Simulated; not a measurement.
# MnO3Sr, PBE +U: a self-consistent calculation at fixed positions

Program: an electronic-structure code (development build), plane waves with its own PAW datasets. The cell is a known structure type with other elements put in, at an estimated volume. It was generated, and needn't be a real material.

## Input

Lengths are in Å, energies in eV and positions fractional. Keys for the starting density, mixing and convergence are left out.

```yaml
crystal:
  lattice:
    - [3.80368031, 0.0, 0.0]
    - [0.0, 3.80368031, 0.0]
    - [0.0, 0.0, 3.80368031]
  atoms:
    - { symbol: Mn, position: [0.0, 0.0, 0.0], spin: 3.0 }
    - { symbol: O, position: [0.5, 0.0, 0.0] }
    - { symbol: O, position: [0.0, 0.5, 0.0] }
    - { symbol: O, position: [0.0, 0.0, 0.5] }
    - { symbol: Sr, position: [0.5, 0.5, 0.5] }
kpoints:
  mp_grid: { grid: [5, 5, 5], shift: [0.0, 0.0, 0.0] }
magnetization:
  spin_polarized: true
scf:
  occupations: { method: fermi_dirac, width: 0.054 }
hamiltonian:
  pseudopotentials: { kind: paw }
  xc: pbe
  hubbard:
    projectors: all-electron-ortho-atomic
    sites: [{ species: Mn, l: d, u_eff: 2.53 }]
basis:
  ecutwfc: 420
```

## Result

- Free energy: -9147.2863 eV per cell, -1829.4573 eV per atom (its zero depends on the PAW datasets)
- Energy extrapolated to zero smearing: -9147.2799 eV per cell
- Valence electrons: 43
- k-points at the start of the run: 10
- Spin: collinear
- Total spin moment of the cell: about 3.2 μB

Electrons near each atom are the smooth valence density's integral over a sphere (radii in Å: Mn 1.40, O 0.95, Sr 1.40). The spheres may overlap, only waves up to 11 Å⁻¹ are summed, and the values aren't ionic charges. The spin moments are the program's own, from other spheres that don't overlap.

| Atom | Electrons | Spin moment, μB |
|---|---|---|
| Mn 1 | 15.78 | 2.58 |
| O 2 | 5.73 | 0.07 |
| O 3 | 5.73 | 0.07 |
| O 4 | 5.73 | 0.07 |
| Sr 5 | 8.12 | 0.01 |

Eigenvalues of the Hubbard occupation matrices (spin up; spin down):

- Mn 1 3d: 0.50 0.50 1.00 1.00 1.00; 0.17 0.17 0.17 0.30 0.30

Long-wave Fourier components of the smooth valence density, as its integral over the cell times exp(-iG·r), in electrons:

| h k l | d, Å | Re | Im |
|---|---|---|---|
| 0 0 1 | 3.804 | 10.6 | 0.00 |
| 0 1 0 | 3.804 | 10.6 | 0.00 |
| 1 0 0 | 3.804 | 10.6 | 0.00 |
| 0 1 1 | 2.690 | 9.33 | 0.00 |
| 0 1 -1 | 2.690 | 9.33 | 0.00 |
| 1 0 1 | 2.690 | 9.33 | 0.00 |
| 1 0 -1 | 2.690 | 9.33 | 0.00 |
| 1 1 0 | 2.690 | 9.33 | 0.00 |
| 1 -1 0 | 2.690 | 9.33 | 0.00 |
| 1 1 1 | 2.196 | -4.99 | 0.00 |
| 1 1 -1 | 2.196 | -4.99 | 0.00 |
| 1 -1 1 | 2.196 | -4.99 | 0.00 |
| 1 -1 -1 | 2.196 | -4.99 | 0.00 |
| 0 0 2 | 1.902 | 17.5 | 0.00 |

This state isn't known to be the ground state.
